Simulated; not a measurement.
# HoPb3, r2SCAN +U: a self-consistent calculation at fixed positions

Program: an electronic-structure code (development build), plane waves with its own PAW datasets. The cell is a known structure type with other elements put in, then strained and with its atoms displaced. It was generated, and needn't be a real material.

## Input

Lengths are in Å, energies in eV and positions fractional. Keys for the starting density, mixing and convergence are left out.

```yaml
crystal:
  lattice:
    - [4.896763, -0.096799, 0.001958]
    - [-0.096799, 4.705636, 0.118002]
    - [0.001958, 0.118002, 4.942488]
  atoms:
    - { symbol: Ho, position: [0.973533, 0.984685, 0.049689], spin: 4.0 }
    - { symbol: Pb, position: [0.047661, 0.509879, 0.518197], spin: 0.0 }
    - { symbol: Pb, position: [0.509249, 0.996739, 0.460816], spin: 0.0 }
    - { symbol: Pb, position: [0.509952, 0.509271, 0.005194], spin: 0.0 }
kpoints:
  mp_grid: { grid: [4, 4, 4], shift: [0.5, 0.5, 0.0] }
magnetization:
  spin_polarized: true
scf:
  occupations: { method: methfessel_paxton, width: 0.1796 }
hamiltonian:
  pseudopotentials: { kind: paw }
  xc: r2scan
  hubbard:
    projectors: all-electron-ortho-atomic
    sites: [{ species: Ho, l: f, u_eff: 5.93 }]
basis:
  ecutwfc: 500
```

## Result

- Free energy: -47095.2991 eV per cell, -11773.8248 eV per atom (its zero depends on the PAW datasets)
- Energy extrapolated to zero smearing: -47095.2994 eV per cell
- Valence electrons: 63
- k-points at the start of the run: 32
- Spin: collinear
- Total spin moment of the cell: about 4.1 μB

Electrons near each atom are the smooth valence density's integral over a sphere (radii in Å: Ho 1.40, Pb 1.40). The spheres may overlap, only waves up to 11 Å⁻¹ are summed, and the values aren't ionic charges. The spin moments are the program's own, from other spheres that don't overlap.

| Atom | Electrons | Spin moment, μB |
|---|---|---|
| Ho 1 | 18.68 | 4.09 |
| Pb 2 | 12.08 | -0.01 |
| Pb 3 | 12.11 | 0.00 |
| Pb 4 | 12.10 | -0.01 |

Eigenvalues of the Hubbard occupation matrices (spin up; spin down):

- Ho 1 4f: 1.00 1.00 1.00 1.00 1.00 1.00 1.00; 0.00 0.00 0.01 0.01 1.00 1.00 1.00

Long-wave Fourier components of the smooth valence density, as its integral over the cell times exp(-iG·r), in electrons:

| h k l | d, Å | Re | Im |
|---|---|---|---|
| 0 0 1 | 4.938 | 5.91 | -7.05 |
| 1 0 0 | 4.894 | 5.64 | 0.99 |
| 0 1 0 | 4.699 | 6.24 | 3.11 |
| 0 1 1 | 3.490 | 5.82 | -6.17 |
| 1 0 1 | 3.480 | 6.41 | 3.75 |
| 1 0 -1 | 3.472 | 4.01 | 6.04 |
| 1 -1 0 | 3.460 | 6.18 | 3.68 |
| 0 1 -1 | 3.324 | 4.84 | 8.19 |
| 1 1 0 | 3.323 | 5.81 | 5.97 |
| 1 -1 -1 | 2.881 | 33.1 | 1.91 |
| 1 1 1 | 2.804 | 32.5 | -3.45 |
| 1 -1 1 | 2.789 | 32.5 | -4.52 |
| 1 1 -1 | 2.712 | 29.8 | 2.67 |
| 0 0 2 | 2.469 | 26.1 | -5.64 |

A later search on this cell and these settings reached a lower state, so the state above isn't the ground state. An open f shell has many self-consistent states, and a run often ends in a higher one.
